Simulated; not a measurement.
# Rb2Gd2S2, PBE: a self-consistent calculation at fixed positions

Program: an electronic-structure code (development build), plane waves with its own PAW datasets. The cell is a known structure type with other elements put in, then strained and with its atoms displaced. It was generated, and needn't be a real material.

## Input

Lengths are in Å, energies in eV and positions fractional. Keys for the starting density, mixing and convergence are left out.

```yaml
crystal:
  lattice:
    - [4.775168, -0.026261, 0.032061]
    - [-0.026261, 4.655284, 0.038671]
    - [0.051608, 0.062248, 7.596733]
  atoms:
    - { symbol: Rb, position: [0.979303, 0.532368, 0.662322] }
    - { symbol: Rb, position: [0.498566, 0.003492, 0.36913] }
    - { symbol: Gd, position: [0.022688, 0.949088, 0.981656] }
    - { symbol: Gd, position: [0.503143, 0.488423, 0.99387] }
    - { symbol: S, position: [0.974219, 0.520442, 0.206217] }
    - { symbol: S, position: [0.467729, 0.007302, 0.78715] }
kpoints:
  mp_grid: { grid: [4, 4, 3], shift: [0.0, 0.5, 0.0] }
magnetization:
  spin_polarized: false
scf:
  occupations: { method: fermi_dirac }
  lower_state_search: "off"
hamiltonian:
  pseudopotentials: { kind: paw }
  xc: pbe
basis:
  ecutwfc: 420
```

## Result

- Free energy: -26994.2023 eV per cell, -4499.0337 eV per atom (its zero depends on the PAW datasets)
- Energy extrapolated to zero smearing: -26993.4252 eV per cell
- Valence electrons: 66
- k-points at the start of the run: 24
- Spin: not polarised

Electrons near each atom are the smooth valence density's integral over a sphere (radii in Å: Rb 1.40, Gd 1.40, S 1.32). The spheres may overlap, only waves up to 11 Å⁻¹ are summed, and the values aren't ionic charges.

| Atom | Electrons |
|---|---|
| Rb 1 | 7.53 |
| Rb 2 | 7.50 |
| Gd 3 | 16.13 |
| Gd 4 | 16.06 |
| S 5 | 5.37 |
| S 6 | 5.43 |

Long-wave Fourier components of the smooth valence density, as its integral over the cell times exp(-iG·r), in electrons:

| h k l | d, Å | Re | Im |
|---|---|---|---|
| 0 0 1 | 7.595 | 25.9 | 3.47 |
| 1 0 0 | 4.775 | -0.16 | -1.17 |
| 0 1 0 | 4.655 | -0.47 | 4.90 |
| 1 0 1 | 4.067 | 1.84 | 0.36 |
| 1 0 -1 | 4.018 | -0.08 | -4.27 |
| 0 1 1 | 3.998 | -2.59 | 2.45 |
| 0 1 -1 | 3.940 | -0.96 | 3.00 |
| 0 0 2 | 3.798 | 15.6 | 4.20 |
| 1 -1 0 | 3.352 | 6.34 | -9.70 |
| 1 1 0 | 3.314 | 6.97 | 2.41 |
| 1 -1 -1 | 3.069 | 22.5 | -6.57 |
| 1 -1 1 | 3.064 | 25.6 | -4.18 |
| 1 1 1 | 3.062 | 24.9 | 3.31 |
| 1 1 -1 | 3.014 | 24.8 | 0.95 |

This state isn't known to be the ground state.
